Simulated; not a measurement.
# Rb2H6B5Os, a composed functional: a self-consistent calculation at fixed positions

Program: an electronic-structure code (development build), plane waves with its own PAW datasets. The cell is a crystal's, with a point defect. It was generated, and needn't be a real material.

## Input

Lengths are in Å, energies in eV and positions fractional. Keys for the starting density, mixing and convergence are left out.

```yaml
crystal:
  lattice:
    - [0.22566, 4.754513, 4.911777]
    - [4.895387, 0.199671, 4.937766]
    - [5.018845, 4.90396, 0.076213]
  atoms:
    - { symbol: Rb, position: [0.245179, 0.252626, 0.246396] }
    - { symbol: Rb, position: [0.750206, 0.740701, 0.763441] }
    - { symbol: H, position: [0.747604, 0.247399, 0.244204] }
    - { symbol: H, position: [0.247355, 0.773561, 0.23306] }
    - { symbol: H, position: [0.246457, 0.745353, 0.766734] }
    - { symbol: H, position: [0.747417, 0.257562, 0.757958] }
    - { symbol: H, position: [0.238025, 0.246627, 0.749956] }
    - { symbol: H, position: [0.754544, 0.75388, 0.251144] }
    - { symbol: B, position: [0.881706, 0.115095, 0.127445] }
    - { symbol: B, position: [0.129555, 0.864977, 0.133916] }
    - { symbol: B, position: [0.140017, 0.867716, 0.866399] }
    - { symbol: B, position: [0.88055, 0.11584, 0.876731] }
    - { symbol: B, position: [0.133375, 0.128595, 0.869549] }
    - { symbol: Os, position: [0.875532, 0.873563, 0.116655] }
kpoints:
  mp_grid: { grid: [4, 4, 3], shift: [0.5, 0.5, 0.0] }
magnetization:
  spin_polarized: false
scf:
  occupations: { method: fermi_dirac }
  lower_state_search: "off"
hamiltonian:
  pseudopotentials: { kind: paw }
  xc:
    exchange: { pbe: { weight: 1.0, kappa: 1.226, mu: 0.1236 } }
    correlation: pbesol
basis:
  ecutwfc: 420
```

## Result

- Free energy: -18535.9752 eV per cell, -1323.9982 eV per atom (its zero depends on the PAW datasets)
- Energy extrapolated to zero smearing: -18535.8461 eV per cell
- Valence electrons: 55
- k-points at the start of the run: 24
- Spin: not polarised

Electrons near each atom are the smooth valence density's integral over a sphere (radii in Å: Rb 1.40, H 0.66, B 1.15, Os 1.40). The spheres may overlap, only waves up to 11 Å⁻¹ are summed, and the values aren't ionic charges.

| Atom | Electrons |
|---|---|
| Rb 1 | 7.45 |
| Rb 2 | 7.45 |
| H 3 | 0.76 |
| H 4 | 0.91 |
| H 5 | 0.86 |
| H 6 | 0.77 |
| H 7 | 0.85 |
| H 8 | 1.34 |
| B 9 | 4.29 |
| B 10 | 4.33 |
| B 11 | 4.28 |
| B 12 | 4.72 |
| B 13 | 3.60 |
| Os 14 | 17.25 |

Long-wave Fourier components of the smooth valence density, as its integral over the cell times exp(-iG·r), in electrons:

| h k l | d, Å | Re | Im |
|---|---|---|---|
| 1 1 1 | 5.758 | 17.5 | 8.33 |
| 0 0 1 | 5.640 | 19.4 | -7.36 |
| 0 1 0 | 5.443 | 17.5 | 8.25 |
| 1 0 0 | 5.406 | 18.0 | 7.34 |
| 1 1 0 | 4.886 | -2.18 | 9.87 |
| 0 1 1 | 4.834 | 8.52 | 0.93 |
| 1 0 1 | 4.720 | 8.48 | 0.49 |
| 1 1 2 | 3.507 | 20.1 | 0.98 |
| 1 2 1 | 3.472 | 11.0 | 8.83 |
| 2 1 1 | 3.410 | 10.8 | 8.50 |
| 1 0 -1 | 3.402 | 11.8 | 8.85 |
| 0 1 -1 | 3.379 | 11.7 | 9.38 |
| 1 -1 0 | 3.261 | 19.1 | -0.35 |
| 1 2 2 | 2.992 | 6.91 | 5.90 |

This state isn't known to be the ground state.
